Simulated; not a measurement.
# NNd, r2SCAN: a self-consistent calculation at fixed positions

Program: an electronic-structure code (development build), plane waves with its own PAW datasets. The cell is a known structure type with other elements put in, at an estimated volume. It was generated, and needn't be a real material.

## Input

Lengths are in Å, energies in eV and positions fractional. Keys for the starting density, mixing and convergence are left out.

```yaml
crystal:
  lattice:
    - [0.0, 2.519392, 2.519392]
    - [2.519392, 0.0, 2.519392]
    - [2.519392, 2.519392, 0.0]
  atoms:
    - { symbol: "N", position: [0.5, 0.5, 0.5] }
    - { symbol: Nd, position: [0.0, 0.0, 0.0] }
kpoints:
  mp_grid: { grid: [6, 6, 6], shift: [0.0, 0.0, 0.0] }
magnetization:
  spin_polarized: false
scf:
  occupations: { method: fermi_dirac }
  lower_state_search: standard
hamiltonian:
  pseudopotentials: { kind: paw }
  xc: r2scan
basis:
  ecutwfc: 500
```

## Result

- Free energy: -7730.6531 eV per cell, -3865.3266 eV per atom (its zero depends on the PAW datasets)
- Energy extrapolated to zero smearing: -7730.5193 eV per cell
- Valence electrons: 19
- k-points at the start of the run: 112 (the crystal's symmetry wasn't imposed)
- Spin: not polarised

Electrons near each atom are the smooth valence density's integral over a sphere (radii in Å: N 1.02, Nd 1.40). The spheres may overlap, only waves up to 11 Å⁻¹ are summed, and the values aren't ionic charges.

| Atom | Electrons |
|---|---|
| N 1 | 4.81 |
| Nd 2 | 11.60 |

Long-wave Fourier components of the smooth valence density, as its integral over the cell times exp(-iG·r), in electrons:

| h k l | d, Å | Re | Im |
|---|---|---|---|
| 0 0 1 | 2.909 | 2.85 | 0.00 |
| 0 1 0 | 2.909 | 2.85 | 0.00 |
| 1 0 0 | 2.909 | 2.85 | 0.00 |
| 1 1 1 | 2.909 | 2.85 | 0.00 |
| 0 1 1 | 2.519 | 8.00 | 0.00 |
| 1 0 1 | 2.519 | 8.00 | 0.00 |
| 1 1 0 | 2.519 | 8.00 | 0.00 |
| 0 1 -1 | 1.782 | 3.75 | 0.00 |
| 1 0 -1 | 1.782 | 3.75 | 0.00 |
| 1 1 2 | 1.782 | 3.75 | 0.00 |
| 1 2 1 | 1.782 | 3.75 | 0.00 |
| 1 -1 0 | 1.782 | 3.75 | 0.00 |
| 2 1 1 | 1.782 | 3.75 | 0.00 |
| 0 1 2 | 1.519 | 0.05 | 0.00 |

This state isn't known to be the ground state.
